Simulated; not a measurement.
# Ca2Cr2O8, r2SCAN: a self-consistent calculation at fixed positions

Program: an electronic-structure code (development build), plane waves with its own PAW datasets. The cell matches entry 1010939 of the Crystallography Open Database, at 0.989 times its volume per atom.

## Input

Lengths are in Å, energies in eV and positions fractional. Keys for the starting density, mixing and convergence are left out.

```yaml
crystal:
  lattice:
    - [-3.612143, 3.612143, 3.158757]
    - [3.612143, -3.612143, 3.158757]
    - [3.612143, 3.612143, -3.158757]
  atoms:
    - { symbol: Ca, position: [0.0, 0.0, 0.0] }
    - { symbol: Ca, position: [0.75, 0.25, 0.5] }
    - { symbol: Cr, position: [0.5, 0.5, 0.0] }
    - { symbol: Cr, position: [0.25, 0.75, 0.5] }
    - { symbol: O, position: [0.51, 0.34, 0.17] }
    - { symbol: O, position: [0.09, 0.42, 0.33] }
    - { symbol: O, position: [0.17, 0.34, 0.83] }
    - { symbol: O, position: [0.09, 0.76, 0.67] }
    - { symbol: O, position: [0.24, 0.91, 0.33] }
    - { symbol: O, position: [0.66, 0.49, 0.83] }
    - { symbol: O, position: [0.58, 0.91, 0.67] }
    - { symbol: O, position: [0.66, 0.83, 0.17] }
kpoints:
  mp_grid: { grid: [4, 4, 4], shift: [0.5, 0.5, 0.5] }
magnetization:
  spin_polarized: false
scf:
  occupations: { method: fermi_dirac, width: 0.0669 }
  lower_state_search: "off"
hamiltonian:
  pseudopotentials: { kind: paw }
  xc: r2scan
basis:
  ecutwfc: 500
```

## Result

- Free energy: -14966.2919 eV per cell, -1247.1910 eV per atom (its zero depends on the PAW datasets)
- Energy extrapolated to zero smearing: -14966.2919 eV per cell
- Valence electrons: 96
- k-points at the start of the run: 11
- Spin: not polarised

Electrons near each atom are the smooth valence density's integral over a sphere (radii in Å: Ca 1.40, Cr 1.40, O 0.95). The spheres may overlap, only waves up to 11 Å⁻¹ are summed, and the values aren't ionic charges.

| Atom | Electrons |
|---|---|
| Ca 1 | 8.43 |
| Ca 2 | 8.43 |
| Cr 3 | 17.84 |
| Cr 4 | 17.84 |
| O 5 | 5.81 |
| O 6 | 5.81 |
| O 7 | 5.81 |
| O 8 | 5.81 |
| O 9 | 5.81 |
| O 10 | 5.81 |
| O 11 | 5.81 |
| O 12 | 5.81 |

Long-wave Fourier components of the smooth valence density, as its integral over the cell times exp(-iG·r), in electrons:

| h k l | d, Å | Re | Im |
|---|---|---|---|
| 0 1 0 | 4.756 | -7.80 | 7.80 |
| 1 0 -1 | 4.756 | -7.80 | 7.80 |
| 0 1 -1 | 4.756 | -7.80 | -7.80 |
| 1 0 0 | 4.756 | -7.80 | -7.80 |
| 1 -1 -1 | 3.612 | 42.2 | 0.00 |
| 1 -1 1 | 3.612 | 42.2 | 0.00 |
| 0 1 1 | 2.877 | -10.7 | -10.7 |
| 0 1 -2 | 2.877 | -10.7 | 10.7 |
| 1 0 1 | 2.877 | -10.7 | 10.7 |
| 1 0 -2 | 2.877 | -10.7 | -10.7 |
| 1 -2 0 | 2.877 | -10.7 | 10.7 |
| 1 -2 1 | 2.877 | -10.7 | -10.7 |
| 2 -1 0 | 2.877 | -10.7 | 10.7 |
| 2 -1 -1 | 2.877 | -10.7 | -10.7 |

This state isn't known to be the ground state.
